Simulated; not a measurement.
# H3CaNi, a composed functional: a self-consistent calculation at fixed positions

Program: an electronic-structure code (development build), plane waves with its own PAW datasets. The cell matches entry 1528847 of the Crystallography Open Database, at 0.971 times its volume per atom.

## Input

Lengths are in Å, energies in eV and positions fractional. Keys for the starting density, mixing and convergence are left out.

```yaml
crystal:
  lattice:
    - [3.516629, 0.0, 0.0]
    - [0.0, 3.516629, 0.0]
    - [0.0, 0.0, 3.516629]
  atoms:
    - { symbol: H, position: [0.5, 0.0, 0.0] }
    - { symbol: H, position: [0.0, 0.5, 0.0] }
    - { symbol: H, position: [0.0, 0.0, 0.5] }
    - { symbol: Ca, position: [0.5, 0.5, 0.5] }
    - { symbol: Ni, position: [0.0, 0.0, 0.0] }
kpoints:
  mp_grid: { grid: [5, 5, 5], shift: [0.5, 0.5, 0.5] }
magnetization:
  spin_polarized: false
scf:
  occupations: { method: fermi_dirac }
  lower_state_search: "off"
hamiltonian:
  pseudopotentials: { kind: paw }
  xc: { exchange: pbe, correlation: vwn5 }
basis:
  ecutwfc: 420
```

## Result

- Free energy: -7760.4230 eV per cell, -1552.0846 eV per atom (its zero depends on the PAW datasets)
- Energy extrapolated to zero smearing: -7760.4023 eV per cell
- Valence electrons: 31
- k-points at the start of the run: 10
- Spin: not polarised

Electrons near each atom are the smooth valence density's integral over a sphere (radii in Å: H 0.66, Ca 1.40, Ni 1.38). The spheres may overlap, only waves up to 11 Å⁻¹ are summed, and the values aren't ionic charges.

| Atom | Electrons |
|---|---|
| H 1 | 0.71 |
| H 2 | 0.71 |
| H 3 | 0.71 |
| Ca 4 | 8.50 |
| Ni 5 | 17.96 |

Long-wave Fourier components of the smooth valence density, as its integral over the cell times exp(-iG·r), in electrons:

| h k l | d, Å | Re | Im |
|---|---|---|---|
| 0 0 1 | 3.517 | 9.08 | 0.00 |
| 0 1 0 | 3.517 | 9.08 | 0.00 |
| 1 0 0 | 3.517 | 9.08 | 0.00 |
| 0 1 1 | 2.487 | 16.4 | 0.00 |
| 0 1 -1 | 2.487 | 16.4 | 0.00 |
| 1 0 1 | 2.487 | 16.4 | 0.00 |
| 1 0 -1 | 2.487 | 16.4 | 0.00 |
| 1 1 0 | 2.487 | 16.4 | 0.00 |
| 1 -1 0 | 2.487 | 16.4 | 0.00 |
| 1 1 1 | 2.030 | 5.45 | 0.00 |
| 1 1 -1 | 2.030 | 5.45 | 0.00 |
| 1 -1 1 | 2.030 | 5.45 | 0.00 |
| 1 -1 -1 | 2.030 | 5.45 | 0.00 |
| 0 0 2 | 1.758 | 13.3 | 0.00 |

This state isn't known to be the ground state.
